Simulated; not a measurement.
# La2Fe2As2O2, a composed functional: a self-consistent calculation at fixed positions

Program: an electronic-structure code (development build), plane waves with its own PAW datasets. The cell is strained, with displaced atoms. It was generated, and needn't be a real material.

## Input

Lengths are in Å, energies in eV and positions fractional. Keys for the starting density, mixing and convergence are left out.

```yaml
crystal:
  lattice:
    - [4.035881, -0.005384, -0.046002]
    - [-0.005384, 3.961063, 0.051722]
    - [-0.099644, 0.112036, 8.527949]
  atoms:
    - { symbol: La, position: [0.25227, 0.246695, 0.154001] }
    - { symbol: La, position: [0.736884, 0.778898, 0.862565] }
    - { symbol: Fe, position: [0.751571, 0.219973, 0.498247] }
    - { symbol: Fe, position: [0.251926, 0.779859, 0.486158] }
    - { symbol: As, position: [0.248371, 0.228128, 0.631699] }
    - { symbol: As, position: [0.756598, 0.710716, 0.343187] }
    - { symbol: O, position: [0.734733, 0.203009, 0.00181] }
    - { symbol: O, position: [0.299395, 0.702177, 0.015616] }
kpoints:
  mp_grid: { grid: [3, 3, 1], shift: [0, 0, 0] }
magnetization:
  spin_polarized: false
scf:
  occupations: { method: fermi_dirac }
hamiltonian:
  pseudopotentials: { kind: paw }
  xc:
    exchange: hjs_pbesol
    correlation: pbesol
    exx: { coeff: 0.276, omega: 0.233 }
basis:
  ecutwfc: 420
```

## Result

The hybrid ran on the mesh above. Its free energy and density were then corrected to a 5×5×2 mesh, by adding the change that a PBEsol run showed between the two meshes.

- Free energy: -32086.4217 eV per cell, -4010.8027 eV per atom (its zero depends on the PAW datasets)
- Valence electrons: 96
- k-points at the start of the run: 5
- Spin: not polarised

Electrons near each atom are the smooth valence density's integral over a sphere (radii in Å: La 1.40, Fe 1.40, As 1.40, O 0.95). The spheres may overlap, only waves up to 11 Å⁻¹ are summed, and the values aren't ionic charges.

| Atom | Electrons |
|---|---|
| La 1 | 8.32 |
| La 2 | 8.38 |
| Fe 3 | 16.06 |
| Fe 4 | 16.08 |
| As 5 | 14.48 |
| As 6 | 14.40 |
| O 7 | 5.80 |
| O 8 | 5.79 |

Long-wave Fourier components of the smooth valence density, as its integral over the cell times exp(-iG·r), in electrons:

| h k l | d, Å | Re | Im |
|---|---|---|---|
| 0 0 1 | 8.524 | -24.7 | -4.15 |
| 0 0 2 | 4.262 | 28.3 | 0.88 |
| 1 0 0 | 4.035 | -2.11 | 0.21 |
| 0 1 0 | 3.960 | 4.82 | -0.33 |
| 1 0 -1 | 3.680 | -10.5 | 2.47 |
| 0 1 1 | 3.628 | 6.71 | 5.88 |
| 1 0 1 | 3.615 | 5.19 | 1.63 |
| 0 1 -1 | 3.556 | -13.9 | -1.99 |
| 1 0 -2 | 2.965 | 23.8 | -2.10 |
| 0 1 2 | 2.940 | -22.0 | -4.74 |
| 1 0 2 | 2.897 | -27.0 | -1.54 |
| 0 1 -2 | 2.864 | 31.1 | -0.10 |
| 0 0 3 | 2.841 | -2.55 | 0.54 |
| 1 -1 0 | 2.829 | -3.71 | 0.40 |

This state isn't known to be the ground state.
